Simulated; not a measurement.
# Bi4S3SeBr4, PBEsol: a self-consistent calculation at fixed positions

Program: an electronic-structure code (development build), plane waves with its own PAW datasets. The cell is a crystal's, with a point defect. It was generated, and needn't be a real material.

## Input

Lengths are in Å, energies in eV and positions fractional. Keys for the starting density, mixing and convergence are left out.

```yaml
crystal:
  lattice:
    - [7.967237, 0.000336, -0.000738]
    - [0.000407, 9.638173, 0.000748]
    - [-0.000369, 0.000309, 3.9851]
  atoms:
    - { symbol: Bi, position: [0.144241, 0.147126, 0.225278] }
    - { symbol: Bi, position: [0.852106, 0.870306, 0.753052] }
    - { symbol: Bi, position: [0.632492, 0.349084, 0.21724] }
    - { symbol: Bi, position: [0.372742, 0.6463, 0.736537] }
    - { symbol: S, position: [0.790172, 0.037099, 0.231037] }
    - { symbol: S, position: [0.200859, 0.95291, 0.800603] }
    - { symbol: S, position: [0.296553, 0.462562, 0.193942] }
    - { symbol: Se, position: [0.686593, 0.532214, 0.719944] }
    - { symbol: Br, position: [0.475633, 0.836973, 0.263167] }
    - { symbol: Br, position: [0.515869, 0.158048, 0.753212] }
    - { symbol: Br, position: [0.987612, 0.679277, 0.249479] }
    - { symbol: Br, position: [0.006501, 0.305919, 0.776075] }
kpoints:
  mp_grid: { grid: [3, 2, 5], shift: [0.0, 0.5, 0.0] }
magnetization:
  spin_polarized: false
scf:
  occupations: { method: fermi_dirac }
  lower_state_search: "off"
hamiltonian:
  pseudopotentials: { kind: paw }
  xc: pbesol
total_charge: 1
basis:
  ecutwfc: 420
```

## Result

- Free energy: -68004.7156 eV per cell, -5667.0596 eV per atom (its zero depends on the PAW datasets)
- Energy extrapolated to zero smearing: -68004.6181 eV per cell
- Valence electrons: 121
- k-points at the start of the run: 15
- Spin: not polarised

Electrons near each atom are the smooth valence density's integral over a sphere (radii in Å: Bi 1.40, S 1.32, Se 1.40, Br 1.40). The spheres may overlap, only waves up to 11 Å⁻¹ are summed, and the values aren't ionic charges.

| Atom | Electrons |
|---|---|
| Bi 1 | 12.65 |
| Bi 2 | 12.64 |
| Bi 3 | 12.68 |
| Bi 4 | 12.66 |
| S 5 | 5.22 |
| S 6 | 5.15 |
| S 7 | 5.15 |
| Se 8 | 14.99 |
| Br 9 | 6.04 |
| Br 10 | 6.03 |
| Br 11 | 6.00 |
| Br 12 | 6.09 |

Long-wave Fourier components of the smooth valence density, as its integral over the cell times exp(-iG·r), in electrons:

| h k l | d, Å | Re | Im |
|---|---|---|---|
| 0 1 0 | 9.638 | -6.46 | 0.81 |
| 1 0 0 | 7.967 | -6.37 | 9.16 |
| 1 1 0 | 6.141 | 17.8 | -9.14 |
| 1 -1 0 | 6.141 | 20.2 | -5.87 |
| 0 2 0 | 4.819 | 2.43 | -3.46 |
| 1 2 0 | 4.124 | -22.6 | 10.7 |
| 1 -2 0 | 4.123 | 14.5 | 7.47 |
| 0 0 1 | 3.985 | 3.88 | 8.94 |
| 2 0 0 | 3.984 | -8.13 | -6.67 |
| 0 1 1 | 3.683 | -17.9 | -12.4 |
| 0 1 -1 | 3.683 | 22.9 | 3.13 |
| 2 1 0 | 3.682 | -24.3 | 5.89 |
| 2 -1 0 | 3.681 | 32.3 | 7.84 |
| 1 0 -1 | 3.564 | 11.5 | 1.30 |

This state isn't known to be the ground state.
